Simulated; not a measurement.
# VF2, HSE06: a self-consistent calculation at fixed positions

Program: an electronic-structure code (development build), plane waves with its own PAW datasets. The system is an isolated atom, molecule or cluster in a periodic box.

## Input

Lengths are in Å, energies in eV and positions fractional. Keys for the starting density, mixing and convergence are left out.

```yaml
crystal:
  lattice:
    - [13.509369, 0.0, 0.0]
    - [0.0, 13.509369, 0.0]
    - [0.0, 0.0, 13.509369]
  atoms:
    - { symbol: V, position: [0.5, 0.5, 0.5], spin: 2 }
    - { symbol: F, position: [0.5, 0.5, 0.354764345] }
    - { symbol: F, position: [0.5, 0.5, 0.645235655] }
kpoints:
  mp_grid: { grid: [1, 1, 1], shift: [0, 0, 0] }
magnetization:
  spin_polarized: true
scf:
  occupations: { method: fermi_dirac }
hamiltonian:
  pseudopotentials: { kind: paw }
  xc: hse06
total_charge: 1
basis:
  ecutwfc: 420
```

## Result

- Free energy: -4518.8470 eV per cell, -1506.2823 eV per atom (its zero depends on the PAW datasets)
- Energy extrapolated to zero smearing: -4518.8470 eV per cell
- Valence electrons: 26
- k-points at the start of the run: 1
- Spin: collinear
- Total spin moment of the cell: about 2.0 μB

Electrons near each atom are the smooth valence density's integral over a sphere (radii in Å: V 1.40, F 0.96). The spheres may overlap, only waves up to 11 Å⁻¹ are summed, and the values aren't ionic charges. The spin moments are the program's own, from other spheres that don't overlap.

| Atom | Electrons | Spin moment, μB |
|---|---|---|
| V 1 | 11.46 | 1.71 |
| F 2 | 6.59 | -0.12 |
| F 3 | 6.59 | -0.12 |

Long-wave Fourier components of the smooth valence density, as its integral over the cell times exp(-iG·r), in electrons:

| h k l | d, Å | Re | Im |
|---|---|---|---|
| 0 0 1 | 13.509 | -20.0 | 0.00 |
| 0 1 0 | 13.509 | -25.6 | 0.00 |
| 1 0 0 | 13.509 | -25.6 | 0.00 |
| 0 1 1 | 9.553 | 19.7 | 0.00 |
| 0 1 -1 | 9.553 | 19.7 | 0.00 |
| 1 0 1 | 9.553 | 19.7 | 0.00 |
| 1 0 -1 | 9.553 | 19.7 | 0.00 |
| 1 1 0 | 9.553 | 25.2 | 0.00 |
| 1 -1 0 | 9.553 | 25.2 | 0.00 |
| 1 1 1 | 7.800 | -19.4 | 0.00 |
| 1 1 -1 | 7.800 | -19.4 | 0.00 |
| 1 -1 1 | 7.800 | -19.4 | 0.00 |
| 1 -1 -1 | 7.800 | -19.4 | 0.00 |
| 0 0 2 | 6.755 | 7.14 | 0.00 |

This state isn't known to be the ground state.
